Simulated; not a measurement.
# Ga2Al3Dy2, RPBE: a self-consistent calculation at fixed positions

Program: an electronic-structure code (development build), plane waves with its own PAW datasets. The cell is a known structure type with other elements put in, then strained and with its atoms displaced. It was generated, and needn't be a real material.

## Input

Lengths are in Å, energies in eV and positions fractional. Keys for the starting density, mixing and convergence are left out.

```yaml
crystal:
  lattice:
    - [-0.033258, 4.074966, -0.053617]
    - [5.094756, -2.079324, 0.015324]
    - [1.268316, 0.075695, -6.551821]
  atoms:
    - { symbol: Ga, position: [0.143512, 0.194965, 0.379287] }
    - { symbol: Ga, position: [0.888955, 0.782625, 0.640367] }
    - { symbol: Al, position: [0.290095, 0.589721, 0.854992] }
    - { symbol: Al, position: [0.652953, 0.433927, 0.126666] }
    - { symbol: Dy, position: [0.611903, 0.251586, 0.649254] }
    - { symbol: Dy, position: [0.402823, 0.764809, 0.313068] }
    - { symbol: Al, position: [0.062859, 0.018503, 0.975812] }
kpoints:
  mp_grid: { grid: [5, 4, 3], shift: [0.0, 0.5, 0.0] }
magnetization:
  spin_polarized: false
scf:
  occupations: { method: fermi_dirac, width: 0.0428 }
  lower_state_search: "off"
hamiltonian:
  pseudopotentials: { kind: paw }
  xc: rpbe
basis:
  ecutwfc: 420
```

## Result

- Free energy: -30425.4347 eV per cell, -4346.4907 eV per atom (its zero depends on the PAW datasets)
- Energy extrapolated to zero smearing: -30425.2473 eV per cell
- Valence electrons: 75
- k-points at the start of the run: 30
- Spin: not polarised

Electrons near each atom are the smooth valence density's integral over a sphere (radii in Å: Ga 1.40, Al 1.40, Dy 1.40). The spheres may overlap, only waves up to 11 Å⁻¹ are summed, and the values aren't ionic charges.

| Atom | Electrons |
|---|---|
| Ga 1 | 12.35 |
| Ga 2 | 12.36 |
| Al 3 | 2.14 |
| Al 4 | 2.13 |
| Dy 5 | 18.10 |
| Dy 6 | 17.99 |
| Al 7 | 2.01 |

Long-wave Fourier components of the smooth valence density, as its integral over the cell times exp(-iG·r), in electrons:

| h k l | d, Å | Re | Im |
|---|---|---|---|
| 0 0 1 | 6.547 | -28.6 | -0.57 |
| 0 1 0 | 4.983 | 6.09 | 0.37 |
| 0 1 1 | 4.394 | 6.31 | 1.74 |
| 1 -1 0 | 3.799 | -0.16 | -3.54 |
| 1 0 0 | 3.743 | -8.89 | -0.98 |
| 0 1 -1 | 3.641 | -14.4 | 5.51 |
| 1 0 1 | 3.394 | -21.6 | 2.86 |
| 1 -1 -1 | 3.358 | -25.9 | 3.05 |
| 0 0 2 | 3.274 | -14.3 | -2.93 |
| 1 -1 1 | 3.218 | 20.9 | 3.93 |
| 1 0 -1 | 3.122 | 23.9 | -4.44 |
| 0 1 2 | 3.015 | -4.53 | -4.94 |
| 1 -2 0 | 2.601 | 13.4 | 1.78 |
| 1 0 2 | 2.591 | 31.9 | 1.54 |

This state isn't known to be the ground state.
